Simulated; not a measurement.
# K2Re2O8Co, r2SCAN: a self-consistent calculation at fixed positions

Program: an electronic-structure code (development build), plane waves with its own PAW datasets. The cell is a crystal's, with a point defect. It was generated, and needn't be a real material.

## Input

Lengths are in Å, energies in eV and positions fractional. Keys for the starting density, mixing and convergence are left out.

```yaml
crystal:
  lattice:
    - [0.015868, 5.687452, -0.035698]
    - [5.738752, 0.015868, 0.028712]
    - [2.84533, 2.891421, -6.37563]
  atoms:
    - { symbol: K, position: [0.112538, 0.370497, 0.271816] }
    - { symbol: K, position: [0.86545, 0.609204, 0.764938] }
    - { symbol: Re, position: [0.376335, 0.124769, 0.749941], spin: 2.0 }
    - { symbol: Re, position: [0.625663, 0.861654, 0.251437], spin: 2.0 }
    - { symbol: O, position: [0.417315, 0.259602, 0.92032] }
    - { symbol: O, position: [0.791131, 0.682476, 0.39203] }
    - { symbol: O, position: [0.170544, 0.827064, 0.905711] }
    - { symbol: O, position: [0.328776, 0.927214, 0.397906] }
    - { symbol: O, position: [0.573963, 0.721258, 0.089219] }
    - { symbol: O, position: [0.237909, 0.317572, 0.589208] }
    - { symbol: O, position: [0.820849, 0.182918, 0.088089] }
    - { symbol: O, position: [0.673922, 0.071708, 0.606621] }
    - { symbol: Co, position: [0.577747, 0.230796, 0.37685], spin: -3.0 }
kpoints:
  mp_grid: { grid: [4, 4, 3], shift: [0.5, 0.0, 0.0] }
magnetization:
  spin_polarized: true
scf:
  occupations: { method: fermi_dirac }
hamiltonian:
  pseudopotentials: { kind: paw }
  xc: r2scan
basis:
  ecutwfc: 500
```

## Result

- Free energy: -34526.6880 eV per cell, -2655.8991 eV per atom (its zero depends on the PAW datasets)
- Energy extrapolated to zero smearing: -34526.6268 eV per cell
- Valence electrons: 113
- k-points at the start of the run: 24
- Spin: collinear
- Total spin moment of the cell: about -1.0 μB

Electrons near each atom are the smooth valence density's integral over a sphere (radii in Å: K 1.40, Re 1.40, O 0.95, Co 1.39). The spheres may overlap, only waves up to 11 Å⁻¹ are summed, and the values aren't ionic charges. The spin moments are the program's own, from other spheres that don't overlap.

| Atom | Electrons | Spin moment, μB |
|---|---|---|
| K 1 | 7.87 | 0.00 |
| K 2 | 7.83 | 0.00 |
| Re 3 | 15.47 | 0.06 |
| Re 4 | 15.21 | 0.26 |
| O 5 | 5.67 | 0.01 |
| O 6 | 5.77 | 0.03 |
| O 7 | 5.71 | 0.01 |
| O 8 | 5.79 | 0.02 |
| O 9 | 5.70 | 0.05 |
| O 10 | 5.80 | -0.02 |
| O 11 | 5.69 | 0.01 |
| O 12 | 5.87 | -0.01 |
| Co 13 | 16.71 | -1.71 |

Long-wave Fourier components of the smooth valence density, as its integral over the cell times exp(-iG·r), in electrons:

| h k l | d, Å | Re | Im |
|---|---|---|---|
| 0 0 1 | 6.372 | -10.4 | -11.4 |
| 0 1 0 | 5.252 | 16.2 | -15.1 |
| 1 0 1 | 5.218 | 27.6 | 4.91 |
| 0 1 1 | 5.213 | 3.54 | 11.2 |
| 1 0 0 | 5.169 | -27.7 | 7.62 |
| 1 1 1 | 4.051 | 6.49 | -13.4 |
| 1 -1 0 | 4.028 | -7.92 | -12.8 |
| 0 1 -1 | 3.431 | -6.47 | 10.4 |
| 1 -1 1 | 3.429 | 28.2 | 10.6 |
| 1 0 2 | 3.424 | 6.45 | -10.4 |
| 1 1 2 | 3.421 | 19.5 | 3.97 |
| 1 1 0 | 3.416 | -27.8 | 10.8 |
| 0 1 2 | 3.398 | -0.34 | -1.73 |
| 1 0 -1 | 3.383 | -9.46 | -10.6 |

This state isn't known to be the ground state.
